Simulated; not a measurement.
# Br2OK4, a composed functional: a self-consistent calculation at fixed positions

Program: an electronic-structure code (development build), plane waves with its own PAW datasets. The cell is a known structure type with other elements put in, then strained and with its atoms displaced. It was generated, and needn't be a real material.

## Input

Lengths are in Å, energies in eV and positions fractional. Keys for the starting density, mixing and convergence are left out.

```yaml
crystal:
  lattice:
    - [0.002281, 5.211835, -0.00372]
    - [5.221002, 0.002281, -0.00089]
    - [2.613052, 2.612952, -8.266187]
  atoms:
    - { symbol: Br, position: [0.34716, 0.371244, 0.2633] }
    - { symbol: Br, position: [0.659281, 0.611272, 0.703636] }
    - { symbol: O, position: [0.028395, 0.98255, 0.972814] }
    - { symbol: K, position: [0.129794, 0.164864, 0.704683] }
    - { symbol: K, position: [0.826866, 0.845363, 0.330238] }
    - { symbol: K, position: [0.485817, 1.0e-05, 0.991879] }
    - { symbol: K, position: [0.021868, 0.496949, 0.999507] }
kpoints:
  mp_grid: { grid: [4, 4, 2], shift: [0.5, 0.5, 0.0] }
magnetization:
  spin_polarized: false
scf:
  occupations: { method: cold, width: 0.1137 }
  lower_state_search: "off"
hamiltonian:
  pseudopotentials: { kind: paw }
  xc: { exchange: { rpbe: 0.31, b88: 0.69 }, correlation: lyp }
basis:
  ecutwfc: 420
```

## Result

- Free energy: -12337.4725 eV per cell, -1762.4961 eV per atom (its zero depends on the PAW datasets)
- Energy extrapolated to zero smearing: -12337.4725 eV per cell
- Valence electrons: 56
- k-points at the start of the run: 16
- Spin: not polarised

Electrons near each atom are the smooth valence density's integral over a sphere (radii in Å: Br 1.40, O 0.95, K 1.40). The spheres may overlap, only waves up to 11 Å⁻¹ are summed, and the values aren't ionic charges.

| Atom | Electrons |
|---|---|
| Br 1 | 6.08 |
| Br 2 | 6.10 |
| O 3 | 5.60 |
| K 4 | 7.96 |
| K 5 | 7.81 |
| K 6 | 7.91 |
| K 7 | 7.90 |

Long-wave Fourier components of the smooth valence density, as its integral over the cell times exp(-iG·r), in electrons:

| h k l | d, Å | Re | Im |
|---|---|---|---|
| 0 0 1 | 8.264 | 13.7 | 1.95 |
| 0 1 1 | 4.979 | 8.00 | -0.16 |
| 0 1 0 | 4.978 | 5.67 | -0.20 |
| 1 0 1 | 4.973 | 5.78 | -2.33 |
| 1 0 0 | 4.968 | 7.94 | -1.43 |
| 0 0 2 | 4.132 | 1.09 | 2.65 |
| 0 1 2 | 3.790 | 0.85 | 7.72 |
| 0 1 -1 | 3.789 | 0.25 | -1.95 |
| 1 0 2 | 3.789 | 0.23 | 1.17 |
| 1 0 -1 | 3.783 | 1.17 | -6.67 |
| 1 1 1 | 3.690 | 13.4 | 1.45 |
| 1 -1 0 | 3.687 | 12.8 | 0.33 |
| 1 1 2 | 3.371 | -12.0 | 1.09 |
| 1 -1 1 | 3.368 | -10.6 | -0.76 |

This state isn't known to be the ground state.
